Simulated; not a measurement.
# Cs2Cr2Cl6, PBEsol: a self-consistent calculation at fixed positions

Program: an electronic-structure code (development build), plane waves with its own PAW datasets. The cell matches entry 1524914 of the Crystallography Open Database, at 1.043 times its volume per atom.

## Input

Lengths are in Å, energies in eV and positions fractional. Keys for the starting density, mixing and convergence are left out.

```yaml
crystal:
  lattice:
    - [7.35805417, 0.0, 0.0]
    - [-3.67902708, 6.3722615, 0.0]
    - [0.0, 0.0, 6.3115393]
  atoms:
    - { symbol: Cs, position: [0.3333, 0.6667, 0.75] }
    - { symbol: Cs, position: [0.6666, 0.3333, 0.25] }
    - { symbol: Cr, position: [0.0, 0.0, 0.0014] }
    - { symbol: Cr, position: [0.0, 0.0, 0.5014] }
    - { symbol: Cl, position: [0.1572, 0.8428, 0.2772] }
    - { symbol: Cl, position: [0.3144, 0.1572, 0.7772] }
    - { symbol: Cl, position: [0.1572, 0.3144, 0.2772] }
    - { symbol: Cl, position: [0.8428, 0.1572, 0.7772] }
    - { symbol: Cl, position: [0.6856, 0.8428, 0.2772] }
    - { symbol: Cl, position: [0.8428, 0.6856, 0.7772] }
kpoints:
  mp_grid: { grid: [3, 3, 3], shift: [0.0, 0.0, 0.5] }
magnetization:
  spin_polarized: false
scf:
  occupations: { method: fermi_dirac }
  lower_state_search: "off"
hamiltonian:
  pseudopotentials: { kind: paw }
  xc: pbesol
basis:
  ecutwfc: 420
```

## Result

- Free energy: -24244.8967 eV per cell, -2424.4897 eV per atom (its zero depends on the PAW datasets)
- Energy extrapolated to zero smearing: -24244.6215 eV per cell
- Valence electrons: 88
- k-points at the start of the run: 10
- Spin: not polarised

Electrons near each atom are the smooth valence density's integral over a sphere (radii in Å: Cs 1.40, Cr 1.40, Cl 1.28). The spheres may overlap, only waves up to 11 Å⁻¹ are summed, and the values aren't ionic charges.

| Atom | Electrons |
|---|---|
| Cs 1 | 6.67 |
| Cs 2 | 6.67 |
| Cr 3 | 13.01 |
| Cr 4 | 13.01 |
| Cl 5 | 6.18 |
| Cl 6 | 6.18 |
| Cl 7 | 6.18 |
| Cl 8 | 6.18 |
| Cl 9 | 6.18 |
| Cl 10 | 6.18 |

Long-wave Fourier components of the smooth valence density, as its integral over the cell times exp(-iG·r), in electrons:

| h k l | d, Å | Re | Im |
|---|---|---|---|
| 1 0 0 | 6.372 | 26.9 | 0.00 |
| 1 -1 0 | 6.372 | 26.9 | 0.00 |
| 0 1 0 | 6.372 | 26.9 | 0.00 |
| 1 0 1 | 4.484 | 1.46 | 1.35 |
| 1 0 -1 | 4.484 | -1.46 | 1.34 |
| 1 -1 1 | 4.484 | -1.46 | -1.35 |
| 1 -1 -1 | 4.484 | 1.46 | -1.34 |
| 0 1 1 | 4.484 | -1.46 | -1.34 |
| 0 1 -1 | 4.484 | 1.46 | -1.34 |
| 2 -1 0 | 3.679 | 20.6 | 0.01 |
| 1 1 0 | 3.679 | 20.6 | 0.00 |
| 1 -2 0 | 3.679 | 20.6 | 0.00 |
| 2 0 0 | 3.186 | 4.80 | 0.00 |
| 2 -2 0 | 3.186 | 4.80 | 0.00 |

This state isn't known to be the ground state.
